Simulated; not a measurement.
# Bi3O10V2Na, PBE: a self-consistent calculation at fixed positions

Program: an electronic-structure code (development build), plane waves with its own PAW datasets. The cell is disordered. It was generated, and needn't be a real material.

## Input

Lengths are in Å, energies in eV and positions fractional. Keys for the starting density, mixing and convergence are left out.

```yaml
crystal:
  lattice:
    - [5.871768, -1.031507, 0.6041]
    - [0.371959, 6.65449, 0.520279]
    - [0.535368, 1.091145, 6.389314]
  atoms:
    - { symbol: Bi, position: [0.287008, 0.507021, 0.27267] }
    - { symbol: O, position: [0.912554, 0.130394, 0.339111] }
    - { symbol: Bi, position: [0.546596, 0.510197, 0.766009] }
    - { symbol: O, position: [0.739844, 0.372934, 0.486564] }
    - { symbol: O, position: [0.354188, 0.275666, 0.598734] }
    - { symbol: V, position: [0.036634, 0.881714, 0.137628] }
    - { symbol: O, position: [0.648012, 0.170819, 0.963954] }
    - { symbol: O, position: [0.763356, 0.84796, 0.522641] }
    - { symbol: O, position: [0.565587, 0.129789, 0.69946] }
    - { symbol: Na, position: [0.140899, 0.736054, 0.635768] }
    - { symbol: O, position: [0.648084, 0.984618, 0.242376] }
    - { symbol: O, position: [0.169246, 0.29449, 0.942161] }
    - { symbol: V, position: [0.846219, 0.455827, 0.091439] }
    - { symbol: Bi, position: [0.964478, 0.141937, 0.701047] }
    - { symbol: O, position: [0.530885, 0.847492, 0.840035] }
    - { symbol: O, position: [0.358432, 0.156585, 0.12625] }
kpoints:
  mp_grid: { grid: [3, 3, 3], shift: [0.5, 0.5, 0.0] }
magnetization:
  spin_polarized: false
scf:
  occupations: { method: fermi_dirac, width: 0.06 }
  lower_state_search: "off"
hamiltonian:
  pseudopotentials: { kind: paw }
  xc: pbe
basis:
  ecutwfc: 420
```

## Result

- Free energy: -50141.0858 eV per cell, -3133.8179 eV per atom (its zero depends on the PAW datasets)
- Energy extrapolated to zero smearing: -50140.9889 eV per cell
- Valence electrons: 140
- k-points at the start of the run: 14
- Spin: not polarised

Electrons near each atom are the smooth valence density's integral over a sphere (radii in Å: Bi 1.40, O 0.95, V 1.40, Na 1.40). The spheres may overlap, only waves up to 11 Å⁻¹ are summed, and the values aren't ionic charges.

| Atom | Electrons |
|---|---|
| Bi 1 | 12.67 |
| O 2 | 5.35 |
| Bi 3 | 12.65 |
| O 4 | 5.43 |
| O 5 | 5.49 |
| V 6 | 11.47 |
| O 7 | 5.38 |
| O 8 | 5.34 |
| O 9 | 5.33 |
| Na 10 | 8.26 |
| O 11 | 5.22 |
| O 12 | 5.42 |
| V 13 | 11.57 |
| Bi 14 | 12.66 |
| O 15 | 5.35 |
| O 16 | 5.29 |

Long-wave Fourier components of the smooth valence density, as the integral over the cell of the density times exp(-iG·r), in electrons:

| h k l | d, Å | Re | Im |
|---|---|---|---|
| 0 1 0 | 6.400 | -1.43 | -18.6 |
| 0 0 1 | 6.192 | 4.72 | 5.61 |
| 1 0 0 | 5.854 | 3.29 | 7.40 |
| 0 1 1 | 5.205 | 3.94 | -1.24 |
| 1 0 1 | 4.710 | -5.10 | -14.9 |
| 1 -1 0 | 4.691 | 6.32 | 5.49 |
| 1 1 0 | 4.024 | 15.2 | 11.7 |
| 1 1 1 | 3.951 | 1.80 | -2.22 |
| 0 1 -1 | 3.950 | -5.39 | -4.36 |
| 1 0 -1 | 3.909 | 4.31 | 11.9 |
| 1 -1 -1 | 3.831 | -4.24 | -14.1 |
| 1 -1 1 | 3.654 | -4.89 | -2.99 |
| 0 2 1 | 3.218 | 20.2 | -15.9 |
| 0 2 0 | 3.200 | 4.33 | 2.89 |

This state isn't known to be the ground state.
